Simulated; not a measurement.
# SrCd2, PBE: a self-consistent calculation at fixed positions

Program: an electronic-structure code (development build), plane waves with its own PAW datasets. The cell is a known structure type with other elements put in, at an estimated volume. It was generated, and needn't be a real material.

## Input

Lengths are in Å, energies in eV and positions fractional. Keys for the starting density, mixing and convergence are left out.

```yaml
crystal:
  lattice:
    - [2.506433, 4.341265, 0.0]
    - [-2.506433, 4.341265, 0.0]
    - [0.0, 0.0, 3.52587]
  atoms:
    - { symbol: Sr, position: [0.0, 0.0, 0.0] }
    - { symbol: Cd, position: [0.3333, 0.3334, 0.5] }
    - { symbol: Cd, position: [0.6666, 0.6667, 0.5] }
kpoints:
  mp_grid: { grid: [4, 4, 5], shift: [0.0, 0.0, 0.0] }
magnetization:
  spin_polarized: false
scf:
  occupations: { method: methfessel_paxton, width: 0.0991 }
  lower_state_search: "off"
hamiltonian:
  pseudopotentials: { kind: paw }
  xc: pbe
basis:
  ecutwfc: 420
```

## Result

- Free energy: -20053.8477 eV per cell, -6684.6159 eV per atom (its zero depends on the PAW datasets)
- Energy extrapolated to zero smearing: -20053.8472 eV per cell
- Valence electrons: 50
- k-points at the start of the run: 21
- Spin: not polarised

Electrons near each atom are the smooth valence density's integral over a sphere (radii in Å: Sr 1.40, Cd 1.40). The spheres may overlap, only waves up to 11 Å⁻¹ are summed, and the values aren't ionic charges.

| Atom | Electrons |
|---|---|
| Sr 1 | 8.09 |
| Cd 2 | 18.82 |
| Cd 3 | 18.82 |

Long-wave Fourier components of the smooth valence density, as the integral over the cell of the density times exp(-iG·r), in electrons:

| h k l | d, Å | Re | Im |
|---|---|---|---|
| 0 1 0 | 4.341 | -9.82 | 0.01 |
| 1 0 0 | 4.341 | -9.82 | -0.01 |
| 1 1 0 | 4.341 | -9.81 | 0.00 |
| 0 0 1 | 3.526 | -24.2 | 0.00 |
| 0 1 1 | 2.737 | 16.7 | 0.00 |
| 0 1 -1 | 2.737 | 16.7 | 0.00 |
| 1 0 1 | 2.737 | 16.7 | 0.00 |
| 1 0 -1 | 2.737 | 16.7 | 0.00 |
| 1 1 1 | 2.737 | 16.7 | 0.00 |
| 1 1 -1 | 2.737 | 16.7 | 0.00 |
| 1 -1 0 | 2.506 | 26.8 | 0.01 |
| 1 2 0 | 2.506 | 26.8 | -0.01 |
| 2 1 0 | 2.506 | 26.8 | 0.01 |
| 0 2 0 | 2.171 | -7.27 | 0.01 |

This state isn't known to be the ground state.
